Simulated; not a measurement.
# Bi2CaC2O8Se, PBE: a self-consistent calculation at fixed positions

Program: an electronic-structure code (development build), plane waves with its own PAW datasets. The cell is a crystal's, with a point defect. It was generated, and needn't be a real material.

## Input

Lengths are in Å, energies in eV and positions fractional. Keys for the starting density, mixing and convergence are left out.

```yaml
crystal:
  lattice:
    - [0.040613, 4.09158, -0.061412]
    - [4.030822, 0.040599, 0.072255]
    - [1.827679, 2.242846, -11.685435]
  atoms:
    - { symbol: Bi, position: [0.69752, 0.68073, 0.611689] }
    - { symbol: Bi, position: [0.291087, 0.304916, 0.38953] }
    - { symbol: Ca, position: [0.483196, 0.496284, 0.006174] }
    - { symbol: C, position: [0.922186, 0.91062, 0.175611] }
    - { symbol: C, position: [0.046659, 0.081298, 0.826061] }
    - { symbol: O, position: [0.271217, 0.743354, 0.493455] }
    - { symbol: O, position: [0.742411, 0.249827, 0.513493] }
    - { symbol: O, position: [0.653796, 0.932861, 0.118287] }
    - { symbol: O, position: [0.259506, 0.980776, 0.10991] }
    - { symbol: O, position: [0.357215, 0.021818, 0.877767] }
    - { symbol: O, position: [0.733768, 0.068557, 0.877644] }
    - { symbol: O, position: [0.857163, 0.889866, 0.299677] }
    - { symbol: O, position: [0.149808, 0.096299, 0.678512] }
    - { symbol: Se, position: [0.950374, 0.36705, 0.19165] }
kpoints:
  mp_grid: { grid: [5, 5, 2], shift: [0.0, 0.0, 0.5] }
magnetization:
  spin_polarized: false
scf:
  occupations: { method: fermi_dirac }
  lower_state_search: "off"
hamiltonian:
  pseudopotentials: { kind: paw }
  xc: pbe
basis:
  ecutwfc: 420
```

## Result

- Free energy: -37104.2652 eV per cell, -2650.3047 eV per atom (its zero depends on the PAW datasets)
- Energy extrapolated to zero smearing: -37104.1924 eV per cell
- Valence electrons: 112
- k-points at the start of the run: 25
- Spin: not polarised

Electrons near each atom are the smooth valence density's integral over a sphere (radii in Å: Bi 1.40, Ca 1.40, C 1.06, O 0.95, Se 1.40). The spheres may overlap, only waves up to 11 Å⁻¹ are summed, and the values aren't ionic charges.

| Atom | Electrons |
|---|---|
| Bi 1 | 12.50 |
| Bi 2 | 12.53 |
| Ca 3 | 8.46 |
| C 4 | 4.94 |
| C 5 | 4.36 |
| O 6 | 5.57 |
| O 7 | 5.59 |
| O 8 | 5.83 |
| O 9 | 5.80 |
| O 10 | 5.72 |
| O 11 | 5.95 |
| O 12 | 5.71 |
| O 13 | 5.45 |
| Se 14 | 15.53 |

Long-wave Fourier components of the smooth valence density, as its integral over the cell times exp(-iG·r), in electrons:

| h k l | d, Å | Re | Im |
|---|---|---|---|
| 0 0 1 | 11.681 | -2.12 | -14.4 |
| 0 0 2 | 5.841 | 2.96 | -11.8 |
| 1 0 1 | 4.049 | -3.23 | -10.4 |
| 1 0 0 | 4.008 | 2.78 | 3.39 |
| 0 1 0 | 3.994 | 8.96 | -9.63 |
| 0 1 1 | 3.946 | 1.43 | 5.40 |
| 0 0 3 | 3.894 | -12.8 | 6.30 |
| 1 0 2 | 3.667 | -8.50 | -12.5 |
| 0 1 -1 | 3.632 | 16.4 | -10.7 |
| 1 0 -1 | 3.576 | -1.52 | 12.8 |
| 0 1 2 | 3.526 | 4.61 | 11.5 |
| 1 0 3 | 3.125 | -33.5 | 0.69 |
| 0 1 -2 | 3.107 | -18.1 | -0.21 |
| 1 0 -2 | 3.032 | -34.5 | 2.18 |

This state isn't known to be the ground state.
